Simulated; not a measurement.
# BaS2Sn2, a composed functional: a self-consistent calculation at fixed positions

Program: an electronic-structure code (development build), plane waves with its own PAW datasets. The cell is a known structure type with other elements put in, at an estimated volume. It was generated, and needn't be a real material.

## Input

Lengths are in Å, energies in eV and positions fractional. Keys for the starting density, mixing and convergence are left out.

```yaml
crystal:
  lattice:
    - [0.0, 4.197901, 0.0]
    - [4.197901, 0.0, 0.0]
    - [2.09895, 2.09895, -6.850423]
  atoms:
    - { symbol: Ba, position: [0.0, 0.0, 0.0] }
    - { symbol: S, position: [0.3614, 0.3614, 0.2772] }
    - { symbol: S, position: [0.6386, 0.6386, 0.7228] }
    - { symbol: Sn, position: [0.75, 0.25, 0.5] }
    - { symbol: Sn, position: [0.25, 0.75, 0.5] }
kpoints:
  mp_grid: { grid: [3, 3, 2], shift: [0, 0, 0] }
magnetization:
  spin_polarized: false
scf:
  occupations: { method: fermi_dirac, width: 0.098 }
hamiltonian:
  pseudopotentials: { kind: paw }
  xc:
    exchange: hjs_pbesol
    correlation: pbesol
    exx: { coeff: 0.336, omega: 0.286 }
basis:
  ecutwfc: 420
```

## Result

The hybrid ran on the mesh above. Its free energy and density were then corrected to a 5×5×3 mesh, by adding the change that a PBEsol run showed between the two meshes.

- Free energy: -19649.4037 eV per cell, -3929.8807 eV per atom (its zero depends on the PAW datasets)
- Valence electrons: 50
- k-points at the start of the run: 8
- Spin: not polarised

Electrons near each atom are the smooth valence density's integral over a sphere (radii in Å: Ba 1.40, S 1.32, Sn 1.40). The spheres may overlap, only waves up to 11 Å⁻¹ are summed, and the values aren't ionic charges.

| Atom | Electrons |
|---|---|
| Ba 1 | 7.33 |
| S 2 | 5.47 |
| S 3 | 5.47 |
| Sn 4 | 12.43 |
| Sn 5 | 12.43 |

Long-wave Fourier components of the smooth valence density, as its integral over the cell times exp(-iG·r), in electrons:

| h k l | d, Å | Re | Im |
|---|---|---|---|
| 0 0 1 | 6.850 | -18.6 | 0.00 |
| 0 1 0 | 4.014 | 0.19 | 0.00 |
| 0 1 1 | 4.014 | 0.19 | 0.00 |
| 1 0 0 | 4.014 | 0.19 | 0.00 |
| 1 0 1 | 4.014 | 0.19 | 0.00 |
| 0 0 2 | 3.425 | 16.1 | 0.00 |
| 0 1 2 | 3.091 | 8.29 | 0.00 |
| 0 1 -1 | 3.091 | 8.29 | 0.00 |
| 1 0 2 | 3.091 | 8.29 | 0.00 |
| 1 0 -1 | 3.091 | 8.29 | 0.00 |
| 1 1 1 | 2.968 | -7.50 | 0.00 |
| 1 -1 0 | 2.968 | -7.50 | 0.00 |
| 1 1 0 | 2.724 | 17.0 | 0.00 |
| 1 1 2 | 2.724 | 17.0 | 0.00 |

This state isn't known to be the ground state.
